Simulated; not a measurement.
# EuCuGa3, r2SCAN: a self-consistent calculation at fixed positions

Program: an electronic-structure code (development build), plane waves with its own PAW datasets. The cell is a slab in vacuum. It was generated, and needn't be a real material.

## Input

Lengths are in Å, energies in eV and positions fractional. Keys for the starting density, mixing and convergence are left out.

```yaml
crystal:
  lattice:
    - [8.835904, 0.0, 0.0]
    - [1.074824, 4.295716, 0.0]
    - [0.0, 0.0, 12.146418]
  atoms:
    - { symbol: Eu, position: [0.731847, 0.143637, 0.015295] }
    - { symbol: Cu, position: [0.038341, 0.428562, 0.052241] }
    - { symbol: Ga, position: [0.56293, 0.768783, 0.204382] }
    - { symbol: Ga, position: [0.372798, 0.351507, 0.095937] }
    - { symbol: Ga, position: [0.833641, 0.622889, 0.206905] }
kpoints:
  mp_grid: { grid: [2, 4, 1], shift: [0.0, 0.5, 0.0] }
magnetization:
  spin_polarized: false
scf:
  occupations: { method: fermi_dirac }
  lower_state_search: standard
hamiltonian:
  pseudopotentials: { kind: paw }
  xc: r2scan
basis:
  ecutwfc: 500
```

## Result

- Free energy: -26769.6143 eV per cell, -5353.9229 eV per atom (its zero depends on the PAW datasets)
- Energy extrapolated to zero smearing: -26769.4605 eV per cell
- Valence electrons: 75
- k-points at the start of the run: 4
- Spin: not polarised

Electrons near each atom are the smooth valence density's integral over a sphere (radii in Å: Eu 1.40, Cu 1.40, Ga 1.40). The spheres may overlap, only waves up to 11 Å⁻¹ are summed, and the values aren't ionic charges.

| Atom | Electrons |
|---|---|
| Eu 1 | 14.64 |
| Cu 2 | 18.12 |
| Ga 3 | 11.82 |
| Ga 4 | 11.59 |
| Ga 5 | 11.87 |

Long-wave Fourier components of the smooth valence density, as its integral over the cell times exp(-iG·r), in electrons:

| h k l | d, Å | Re | Im |
|---|---|---|---|
| 0 0 1 | 12.146 | 51.1 | -39.2 |
| 1 0 0 | 8.572 | 2.32 | 17.4 |
| 1 0 1 | 7.003 | 16.3 | 11.7 |
| 1 0 -1 | 7.003 | -3.25 | 3.42 |
| 0 0 2 | 6.073 | 12.4 | -37.0 |
| 1 0 2 | 4.955 | 12.9 | -4.86 |
| 1 0 -2 | 4.955 | 12.6 | -5.13 |
| 0 1 0 | 4.296 | -20.0 | -7.27 |
| 2 0 0 | 4.286 | 4.59 | 1.80 |
| 1 1 0 | 4.279 | -24.6 | 3.43 |
| 0 1 1 | 4.050 | -4.40 | -4.44 |
| 0 1 -1 | 4.050 | -22.3 | -31.2 |
| 0 0 3 | 4.049 | 2.68 | -13.3 |
| 2 0 1 | 4.042 | 7.25 | -6.28 |

This state isn't known to be the ground state.
